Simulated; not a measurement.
# Zr10Si6, a composed functional: a self-consistent calculation at fixed positions

Program: an electronic-structure code (development build), plane waves with its own PAW datasets. The cell matches entry 1540890 of the Crystallography Open Database, at 1.034 times its volume per atom.

## Input

Lengths are in Å, energies in eV and positions fractional. Keys for the starting density, mixing and convergence are left out.

```yaml
crystal:
  lattice:
    - [7.974497, 0.0, 0.0]
    - [-3.987249, 6.906121, 0.0]
    - [0.0, 0.0, 5.620372]
  atoms:
    - { symbol: Zr, position: [0.25, 0.0, 0.25] }
    - { symbol: Zr, position: [0.25, 0.25, 0.75] }
    - { symbol: Zr, position: [0.0, 0.25, 0.25] }
    - { symbol: Zr, position: [0.75, 0.0, 0.75] }
    - { symbol: Zr, position: [0.75, 0.75, 0.25] }
    - { symbol: Zr, position: [0.0, 0.75, 0.75] }
    - { symbol: Zr, position: [0.3333, 0.6667, 0.0] }
    - { symbol: Zr, position: [0.6666, 0.3333, 0.5] }
    - { symbol: Zr, position: [0.6667, 0.3333, 0.0] }
    - { symbol: Zr, position: [0.3334, 0.6667, 0.5] }
    - { symbol: Si, position: [0.61, 0.0, 0.25] }
    - { symbol: Si, position: [0.61, 0.61, 0.75] }
    - { symbol: Si, position: [0.0, 0.61, 0.25] }
    - { symbol: Si, position: [0.39, 0.0, 0.75] }
    - { symbol: Si, position: [0.39, 0.39, 0.25] }
    - { symbol: Si, position: [0.0, 0.39, 0.75] }
kpoints:
  mp_grid: { grid: [3, 3, 3], shift: [0.0, 0.0, 0.0] }
magnetization:
  spin_polarized: false
scf:
  occupations: { method: fermi_dirac }
  lower_state_search: "off"
hamiltonian:
  pseudopotentials: { kind: paw }
  xc: { exchange: r2scan, correlation: pbesol }
basis:
  ecutwfc: 500
```

## Result

- Free energy: -45881.2490 eV per cell, -2867.5781 eV per atom (its zero depends on the PAW datasets)
- Energy extrapolated to zero smearing: -45881.0799 eV per cell
- Valence electrons: 144
- k-points at the start of the run: 10
- Spin: not polarised

Electrons near each atom are the smooth valence density's integral over a sphere (radii in Å: Zr 1.40, Si 1.40). The spheres may overlap, only waves up to 11 Å⁻¹ are summed, and the values aren't ionic charges.

| Atom | Electrons |
|---|---|
| Zr 1 | 9.95 |
| Zr 2 | 9.95 |
| Zr 3 | 9.95 |
| Zr 4 | 9.95 |
| Zr 5 | 9.95 |
| Zr 6 | 9.95 |
| Zr 7 | 10.21 |
| Zr 8 | 10.21 |
| Zr 9 | 10.21 |
| Zr 10 | 10.21 |
| Si 11 | 3.59 |
| Si 12 | 3.59 |
| Si 13 | 3.59 |
| Si 14 | 3.59 |
| Si 15 | 3.59 |
| Si 16 | 3.59 |

Long-wave Fourier components of the smooth valence density, as its integral over the cell times exp(-iG·r), in electrons:

| h k l | d, Å | Re | Im |
|---|---|---|---|
| 0 1 0 | 6.906 | -3.53 | 0.00 |
| 1 -1 0 | 6.906 | -3.54 | 0.00 |
| 1 0 0 | 6.906 | -3.54 | 0.00 |
| 1 -2 0 | 3.987 | 10.3 | 0.00 |
| 1 1 0 | 3.987 | 10.3 | 0.00 |
| 2 -1 0 | 3.987 | 10.3 | 0.00 |
| 0 2 0 | 3.453 | -23.4 | 0.00 |
| 2 -2 0 | 3.453 | -23.4 | 0.00 |
| 2 0 0 | 3.453 | -23.4 | 0.00 |
| 1 1 1 | 3.252 | -19.4 | 0.00 |
| 1 1 -1 | 3.252 | 19.4 | 0.00 |
| 1 -2 1 | 3.252 | -19.4 | 0.00 |
| 1 -2 -1 | 3.252 | 19.4 | 0.00 |
| 2 -1 1 | 3.252 | 19.4 | 0.00 |

This state isn't known to be the ground state.
